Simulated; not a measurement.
# PrMg12, a composed functional: a self-consistent calculation at fixed positions

Program: an electronic-structure code (development build), plane waves with its own PAW datasets. The cell is a known structure type with other elements put in, then strained and with its atoms displaced. It was generated, and needn't be a real material.

## Input

Lengths are in Å, energies in eV and positions fractional. Keys for the starting density, mixing and convergence are left out.

```yaml
crystal:
  lattice:
    - [-0.060236, 0.105989, 5.383808]
    - [4.525749, -4.467406, 2.550315]
    - [4.717108, 4.598529, -2.652932]
  atoms:
    - { symbol: Pr, position: [0.995391, 0.004405, 0.023597] }
    - { symbol: Mg, position: [0.464991, 0.017576, 0.490535] }
    - { symbol: Mg, position: [0.480099, 0.523248, 0.999089] }
    - { symbol: Mg, position: [0.028039, 0.970027, 0.516198] }
    - { symbol: Mg, position: [0.031152, 0.475377, 0.013317] }
    - { symbol: Mg, position: [0.520832, 0.77872, 0.827512] }
    - { symbol: Mg, position: [0.296777, 0.218666, 0.793923] }
    - { symbol: Mg, position: [0.454996, 0.216483, 0.222793] }
    - { symbol: Mg, position: [0.720486, 0.762144, 0.240001] }
    - { symbol: Mg, position: [0.982634, 0.344305, 0.376951] }
    - { symbol: Mg, position: [0.367195, 0.637313, 0.386403] }
    - { symbol: Mg, position: [0.995649, 0.654827, 0.652488] }
    - { symbol: Mg, position: [0.604109, 0.358835, 0.646384] }
kpoints:
  mp_grid: { grid: [4, 3, 3], shift: [0.0, 0.0, 0.0] }
magnetization:
  spin_polarized: false
scf:
  occupations: { method: fermi_dirac }
  lower_state_search: standard
hamiltonian:
  pseudopotentials: { kind: paw }
  xc: { exchange: r2scan, correlation: pbe }
basis:
  ecutwfc: 500
```

## Result

- Free energy: -30057.5682 eV per cell, -2312.1206 eV per atom (its zero depends on the PAW datasets)
- Energy extrapolated to zero smearing: -30057.3392 eV per cell
- Valence electrons: 133
- k-points at the start of the run: 19
- Spin: not polarised

Electrons near each atom are the smooth valence density's integral over a sphere (radii in Å: Pr 1.40, Mg 1.40). The spheres may overlap, only waves up to 11 Å⁻¹ are summed, and the values aren't ionic charges.

| Atom | Electrons |
|---|---|
| Pr 1 | 10.44 |
| Mg 2 | 9.37 |
| Mg 3 | 9.38 |
| Mg 4 | 9.31 |
| Mg 5 | 9.33 |
| Mg 6 | 9.27 |
| Mg 7 | 9.28 |
| Mg 8 | 9.29 |
| Mg 9 | 9.28 |
| Mg 10 | 9.17 |
| Mg 11 | 9.19 |
| Mg 12 | 9.18 |
| Mg 13 | 9.18 |

Long-wave Fourier components of the smooth valence density, as its integral over the cell times exp(-iG·r), in electrons:

| h k l | d, Å | Re | Im |
|---|---|---|---|
| 0 0 1 | 6.603 | -4.69 | -0.80 |
| 0 1 0 | 6.413 | -5.26 | 0.36 |
| 1 0 0 | 4.722 | -7.14 | -6.85 |
| 1 0 -1 | 4.696 | -4.93 | 1.64 |
| 0 1 1 | 4.619 | -10.3 | -1.10 |
| 1 1 0 | 4.603 | -6.70 | -0.29 |
| 0 1 -1 | 4.582 | -8.95 | 0.93 |
| 1 1 -1 | 4.561 | -1.82 | -3.38 |
| 1 0 1 | 3.329 | 2.92 | -1.05 |
| 1 -1 0 | 3.313 | 10.8 | -2.39 |
| 1 -1 -1 | 3.311 | 3.38 | 9.84 |
| 1 0 -2 | 3.302 | 6.30 | 2.11 |
| 0 0 2 | 3.301 | 7.27 | 3.65 |
| 1 1 1 | 3.293 | -2.84 | 1.55 |

This state isn't known to be the ground state.
